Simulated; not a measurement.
# Si2Mo2PrC, r2SCAN: a self-consistent calculation at fixed positions

Program: an electronic-structure code (development build), plane waves with its own PAW datasets. The cell matches entry 8102954 of the Crystallography Open Database, at 1.009 times its volume per atom.

## Input

Lengths are in Å, energies in eV and positions fractional. Keys for the starting density, mixing and convergence are left out.

```yaml
crystal:
  lattice:
    - [4.22623452, 0.0, 0.0]
    - [0.0, 4.22623452, 0.0]
    - [0.0, 0.0, 5.42513358]
  atoms:
    - { symbol: Si, position: [0.5, 0.5, 0.2788] }
    - { symbol: Si, position: [0.5, 0.5, 0.7212] }
    - { symbol: Mo, position: [0.0, 0.5, 0.0], spin: 2.0 }
    - { symbol: Mo, position: [0.5, 0.0, 0.0], spin: 2.0 }
    - { symbol: Pr, position: [0.0, 0.0, 0.5], spin: 2.0 }
    - { symbol: C, position: [0.0, 0.0, 0.0] }
kpoints:
  mp_grid: { grid: [4, 4, 4], shift: [0.5, 0.5, 0.5] }
magnetization:
  spin_polarized: true
scf:
  occupations: { method: fermi_dirac, width: 0.0988 }
hamiltonian:
  pseudopotentials: { kind: paw }
  xc: r2scan
basis:
  ecutwfc: 500
```

## Result

- Free energy: -18416.8370 eV per cell, -3069.4728 eV per atom (its zero depends on the PAW datasets)
- Energy extrapolated to zero smearing: -18416.7759 eV per cell
- Valence electrons: 53
- k-points at the start of the run: 32 (the crystal's symmetry wasn't imposed)
- Spin: collinear
- Total spin moment of the cell: about 2.0 μB

Electrons near each atom are the smooth valence density's integral over a sphere (radii in Å: Si 1.40, Mo 1.40, Pr 1.40, C 1.06). The spheres may overlap, only waves up to 11 Å⁻¹ are summed, and the values aren't ionic charges. The spin moments are the program's own, from other spheres that don't overlap.

| Atom | Electrons | Spin moment, μB |
|---|---|---|
| Si 1 | 3.65 | -0.01 |
| Si 2 | 3.65 | -0.01 |
| Mo 3 | 12.96 | -0.06 |
| Mo 4 | 12.96 | -0.03 |
| Pr 5 | 10.44 | 2.01 |
| C 6 | 3.98 | 0.00 |

Long-wave Fourier components of the smooth valence density, as its integral over the cell times exp(-iG·r), in electrons:

| h k l | d, Å | Re | Im |
|---|---|---|---|
| 0 0 1 | 5.425 | 15.7 | 0.00 |
| 0 1 0 | 4.226 | 6.97 | 0.00 |
| 1 0 0 | 4.226 | 6.97 | 0.00 |
| 0 1 1 | 3.334 | -3.35 | 0.00 |
| 0 1 -1 | 3.334 | -3.36 | 0.00 |
| 1 0 1 | 3.334 | -3.35 | 0.00 |
| 1 0 -1 | 3.334 | -3.35 | 0.00 |
| 1 1 0 | 2.988 | -5.31 | 0.00 |
| 1 -1 0 | 2.988 | -5.31 | 0.00 |
| 0 0 2 | 2.713 | 19.1 | 0.00 |
| 1 1 1 | 2.618 | -15.8 | 0.00 |
| 1 1 -1 | 2.618 | -15.8 | 0.00 |
| 1 -1 1 | 2.618 | -15.8 | 0.00 |
| 1 -1 -1 | 2.618 | -15.8 | 0.00 |

This state isn't known to be the ground state. An open f shell has many self-consistent states, and a run often ends in a higher one.
